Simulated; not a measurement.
# Ti, PBE: a self-consistent calculation at fixed positions

Program: an electronic-structure code (development build), plane waves with its own PAW datasets. The system is an isolated atom, molecule or cluster in a periodic box.

## Input

Lengths are in Å, energies in eV and positions fractional. Keys for the starting density, mixing and convergence are left out.

```yaml
crystal:
  lattice:
    - [8.695706, 0.0, 0.0]
    - [0.0, 8.695706, 0.0]
    - [0.0, 0.0, 8.695706]
  atoms:
    - { symbol: Ti, position: [0.5, 0.5, 0.5], spin: 2.0 }
kpoints:
  mp_grid: { grid: [1, 1, 1], shift: [0.0, 0.0, 0.0] }
magnetization:
  spin_polarized: true
scf:
  occupations: { method: gaussian, width: 0.0284 }
hamiltonian:
  pseudopotentials: { kind: paw }
  xc: pbe
basis:
  ecutwfc: 420
```

## Result

- Free energy: -2494.4409 eV per cell, -2494.4409 eV per atom (its zero depends on the PAW datasets)
- Energy extrapolated to zero smearing: -2494.4409 eV per cell
- Valence electrons: 12
- k-points at the start of the run: 1 (the crystal's symmetry wasn't imposed)
- Spin: collinear
- Total spin moment of the cell: about 4.0 μB

Electrons near each atom are the smooth valence density's integral over a sphere (radii in Å: Ti 1.40). The spheres may overlap, only waves up to 11 Å⁻¹ are summed, and the values aren't ionic charges. The spin moments are the program's own, from other spheres that don't overlap.

| Atom | Electrons | Spin moment, μB |
|---|---|---|
| Ti 1 | 10.59 | 3.96 |

Long-wave Fourier components of the smooth valence density, as its integral over the cell times exp(-iG·r), in electrons:

| h k l | d, Å | Re | Im |
|---|---|---|---|
| 0 0 1 | 8.696 | -11.1 | 0.00 |
| 0 1 0 | 8.696 | -11.1 | 0.00 |
| 1 0 0 | 8.696 | -11.1 | 0.00 |
| 0 1 1 | 6.149 | 10.3 | 0.00 |
| 0 1 -1 | 6.149 | 10.3 | 0.00 |
| 1 0 1 | 6.149 | 10.3 | 0.00 |
| 1 0 -1 | 6.149 | 10.3 | 0.00 |
| 1 1 0 | 6.149 | 10.3 | 0.00 |
| 1 -1 0 | 6.149 | 10.3 | 0.00 |
| 1 1 1 | 5.021 | -9.74 | 0.00 |
| 1 1 -1 | 5.021 | -9.70 | 0.00 |
| 1 -1 1 | 5.021 | -9.70 | 0.00 |
| 1 -1 -1 | 5.021 | -9.70 | 0.00 |
| 0 0 2 | 4.348 | 9.23 | 0.00 |

This state isn't known to be the ground state.
